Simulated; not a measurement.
# Pb4O4F4Yb4, a composed functional: a self-consistent calculation at fixed positions

Program: an electronic-structure code (development build), plane waves with its own PAW datasets. The cell is a known structure type with other elements put in, at an estimated volume. It was generated, and needn't be a real material.

## Input

Lengths are in Å, energies in eV and positions fractional. Keys for the starting density, mixing and convergence are left out.

```yaml
crystal:
  lattice:
    - [9.899642, 0.0, 0.0]
    - [0.0, 4.103595, 0.0]
    - [0.0, 0.0, 7.258329]
  atoms:
    - { symbol: Pb, position: [0.0877, 0.25, 0.79736] }
    - { symbol: Pb, position: [0.4123, 0.25, 0.29736] }
    - { symbol: Pb, position: [0.5877, 0.75, 0.70264] }
    - { symbol: Pb, position: [0.9123, 0.75, 0.20264] }
    - { symbol: O, position: [0.0422, 0.25, 0.1223] }
    - { symbol: O, position: [0.4578, 0.25, 0.6223] }
    - { symbol: O, position: [0.5422, 0.75, 0.3777] }
    - { symbol: O, position: [0.9578, 0.75, 0.8777] }
    - { symbol: F, position: [0.11, 0.25, 0.223] }
    - { symbol: F, position: [0.39, 0.25, 0.723] }
    - { symbol: F, position: [0.61, 0.75, 0.277] }
    - { symbol: F, position: [0.89, 0.75, 0.777] }
    - { symbol: Yb, position: [0.8202, 0.25, 0.5564] }
    - { symbol: Yb, position: [0.6798, 0.25, 0.0564] }
    - { symbol: Yb, position: [0.3202, 0.75, 0.9436] }
    - { symbol: Yb, position: [0.1798, 0.75, 0.4436] }
kpoints:
  mp_grid: { grid: [2, 5, 3], shift: [0.5, 0.0, 0.0] }
magnetization:
  spin_polarized: false
scf:
  occupations: { method: fermi_dirac }
  lower_state_search: "off"
hamiltonian:
  pseudopotentials: { kind: paw }
  xc: { exchange: rpbe, correlation: lyp }
basis:
  ecutwfc: 420
```

## Result

- Free energy: -108281.0280 eV per cell, -6767.5642 eV per atom (its zero depends on the PAW datasets)
- Energy extrapolated to zero smearing: -108280.8148 eV per cell
- Valence electrons: 204
- k-points at the start of the run: 6
- Spin: not polarised

Electrons near each atom are the smooth valence density's integral over a sphere (radii in Å: Pb 1.40, O 0.95, F 0.96, Yb 1.40). The spheres may overlap, only waves up to 11 Å⁻¹ are summed, and the values aren't ionic charges.

| Atom | Electrons |
|---|---|
| Pb 1 | 12.18 |
| Pb 2 | 12.18 |
| Pb 3 | 12.18 |
| Pb 4 | 12.18 |
| O 5 | 7.41 |
| O 6 | 7.41 |
| O 7 | 7.41 |
| O 8 | 7.41 |
| F 9 | 8.07 |
| F 10 | 8.07 |
| F 11 | 8.07 |
| F 12 | 8.07 |
| Yb 13 | 22.07 |
| Yb 14 | 22.07 |
| Yb 15 | 22.07 |
| Yb 16 | 22.07 |

Long-wave Fourier components of the smooth valence density, as its integral over the cell times exp(-iG·r), in electrons:

| h k l | d, Å | Re | Im |
|---|---|---|---|
| 1 0 1 | 5.854 | -3.81 | 0.00 |
| 1 0 -1 | 5.854 | -3.81 | 0.00 |
| 2 0 0 | 4.950 | -9.20 | 0.00 |
| 2 0 1 | 4.089 | -16.9 | 0.00 |
| 2 0 -1 | 4.089 | 16.9 | 0.00 |
| 1 1 0 | 3.791 | 27.7 | 0.00 |
| 1 -1 0 | 3.791 | -27.7 | 0.00 |
| 0 0 2 | 3.629 | 4.67 | 0.00 |
| 1 0 2 | 3.407 | 42.4 | 0.00 |
| 1 0 -2 | 3.407 | -42.4 | 0.00 |
| 1 1 1 | 3.360 | 8.74 | 0.00 |
| 1 1 -1 | 3.360 | -8.74 | 0.00 |
| 1 -1 1 | 3.360 | -8.74 | 0.00 |
| 1 -1 -1 | 3.360 | 8.74 | 0.00 |

This state isn't known to be the ground state.
